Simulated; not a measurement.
# Sr2Pb4, r2SCAN: a self-consistent calculation at fixed positions

Program: an electronic-structure code (development build), plane waves with its own PAW datasets. The cell is a known structure type with other elements put in, then strained and with its atoms displaced. It was generated, and needn't be a real material.

## Input

Lengths are in Å, energies in eV and positions fractional. Keys for the starting density, mixing and convergence are left out.

```yaml
crystal:
  lattice:
    - [-0.16659, 5.907846, -0.107861]
    - [7.568114, -3.159374, 0.150959]
    - [3.151098, 0.033999, -7.065893]
  atoms:
    - { symbol: Sr, position: [0.820739, 0.655301, 0.681075] }
    - { symbol: Sr, position: [0.117125, 0.390594, 0.358026] }
    - { symbol: Pb, position: [0.08135, 0.277148, 0.823724] }
    - { symbol: Pb, position: [0.841343, 0.707293, 0.094596] }
    - { symbol: Pb, position: [0.56247, 0.06342, 0.697169] }
    - { symbol: Pb, position: [0.489336, 0.9832, 0.293553] }
kpoints:
  mp_grid: { grid: [4, 3, 3], shift: [0.0, 0.5, 0.5] }
magnetization:
  spin_polarized: false
scf:
  occupations: { method: fermi_dirac }
  lower_state_search: "off"
hamiltonian:
  pseudopotentials: { kind: paw }
  xc: r2scan
basis:
  ecutwfc: 500
```

## Result

- Free energy: -54792.9291 eV per cell, -9132.1548 eV per atom (its zero depends on the PAW datasets)
- Energy extrapolated to zero smearing: -54792.8256 eV per cell
- Valence electrons: 76
- k-points at the start of the run: 19
- Spin: not polarised

Electrons near each atom are the smooth valence density's integral over a sphere (radii in Å: Sr 1.40, Pb 1.40). The spheres may overlap, only waves up to 11 Å⁻¹ are summed, and the values aren't ionic charges.

| Atom | Electrons |
|---|---|
| Sr 1 | 7.89 |
| Sr 2 | 7.92 |
| Pb 3 | 11.94 |
| Pb 4 | 11.91 |
| Pb 5 | 11.91 |
| Pb 6 | 11.85 |

Long-wave Fourier components of the smooth valence density, as its integral over the cell times exp(-iG·r), in electrons:

| h k l | d, Å | Re | Im |
|---|---|---|---|
| 0 0 1 | 7.103 | -0.20 | 4.98 |
| 0 1 0 | 6.864 | 7.26 | -2.12 |
| 0 1 1 | 6.352 | 8.24 | 5.57 |
| 1 -1 0 | 5.552 | -8.76 | 3.59 |
| 1 0 0 | 5.296 | 2.85 | 9.15 |
| 1 0 1 | 4.678 | 6.73 | 8.83 |
| 1 -1 -1 | 4.673 | 15.4 | -7.17 |
| 0 1 -1 | 4.178 | -15.0 | 5.12 |
| 1 -1 1 | 4.126 | 9.52 | -0.71 |
| 1 0 -1 | 3.915 | 12.7 | -0.53 |
| 0 1 2 | 3.835 | 8.36 | 7.03 |
| 1 -2 -1 | 3.813 | 1.75 | 6.75 |
| 1 -2 0 | 3.735 | -42.9 | -9.30 |
| 0 2 1 | 3.722 | -2.92 | -10.7 |

This state isn't known to be the ground state.
